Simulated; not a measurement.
# Os3ZnN, PBE: a self-consistent calculation at fixed positions

Program: an electronic-structure code (development build), plane waves with its own PAW datasets. The cell is a known structure type with other elements put in, at an estimated volume. It was generated, and needn't be a real material.

## Input

Lengths are in Å, energies in eV and positions fractional. Keys for the starting density, mixing and convergence are left out.

```yaml
crystal:
  lattice:
    - [3.98077, 0.0, 0.0]
    - [0.0, 3.98077, 0.0]
    - [0.0, 0.0, 3.98077]
  atoms:
    - { symbol: Os, position: [0.0, 0.5, 0.5] }
    - { symbol: Os, position: [0.5, 0.0, 0.5] }
    - { symbol: Os, position: [0.5, 0.5, 0.0] }
    - { symbol: Zn, position: [0.0, 0.0, 0.0] }
    - { symbol: "N", position: [0.5, 0.5, 0.5] }
kpoints:
  mp_grid: { grid: [5, 5, 5], shift: [0.5, 0.5, 0.5] }
magnetization:
  spin_polarized: false
scf:
  occupations: { method: fermi_dirac }
  lower_state_search: "off"
hamiltonian:
  pseudopotentials: { kind: paw }
  xc: pbe
basis:
  ecutwfc: 420
```

## Result

- Free energy: -37853.3288 eV per cell, -7570.6658 eV per atom (its zero depends on the PAW datasets)
- Energy extrapolated to zero smearing: -37853.2529 eV per cell
- Valence electrons: 65
- k-points at the start of the run: 10
- Spin: not polarised

Electrons near each atom are the smooth valence density's integral over a sphere (radii in Å: Os 1.40, Zn 1.40, N 1.02). The spheres may overlap, only waves up to 11 Å⁻¹ are summed, and the values aren't ionic charges.

| Atom | Electrons |
|---|---|
| Os 1 | 15.27 |
| Os 2 | 15.27 |
| Os 3 | 15.27 |
| Zn 4 | 11.45 |
| N 5 | 5.56 |

Long-wave Fourier components of the smooth valence density, as its integral over the cell times exp(-iG·r), in electrons:

| h k l | d, Å | Re | Im |
|---|---|---|---|
| 0 0 1 | 3.981 | -5.55 | 0.00 |
| 0 1 0 | 3.981 | -5.55 | 0.00 |
| 1 0 0 | 3.981 | -5.55 | 0.00 |
| 0 1 1 | 2.815 | 2.64 | 0.00 |
| 0 1 -1 | 2.815 | 2.64 | 0.00 |
| 1 0 1 | 2.815 | 2.64 | 0.00 |
| 1 0 -1 | 2.815 | 2.64 | 0.00 |
| 1 1 0 | 2.815 | 2.64 | 0.00 |
| 1 -1 0 | 2.815 | 2.64 | 0.00 |
| 1 1 1 | 2.298 | 23.9 | 0.00 |
| 1 1 -1 | 2.298 | 23.9 | 0.00 |
| 1 -1 1 | 2.298 | 23.9 | 0.00 |
| 1 -1 -1 | 2.298 | 23.9 | 0.00 |
| 0 0 2 | 1.990 | 23.6 | 0.00 |

This state isn't known to be the ground state.
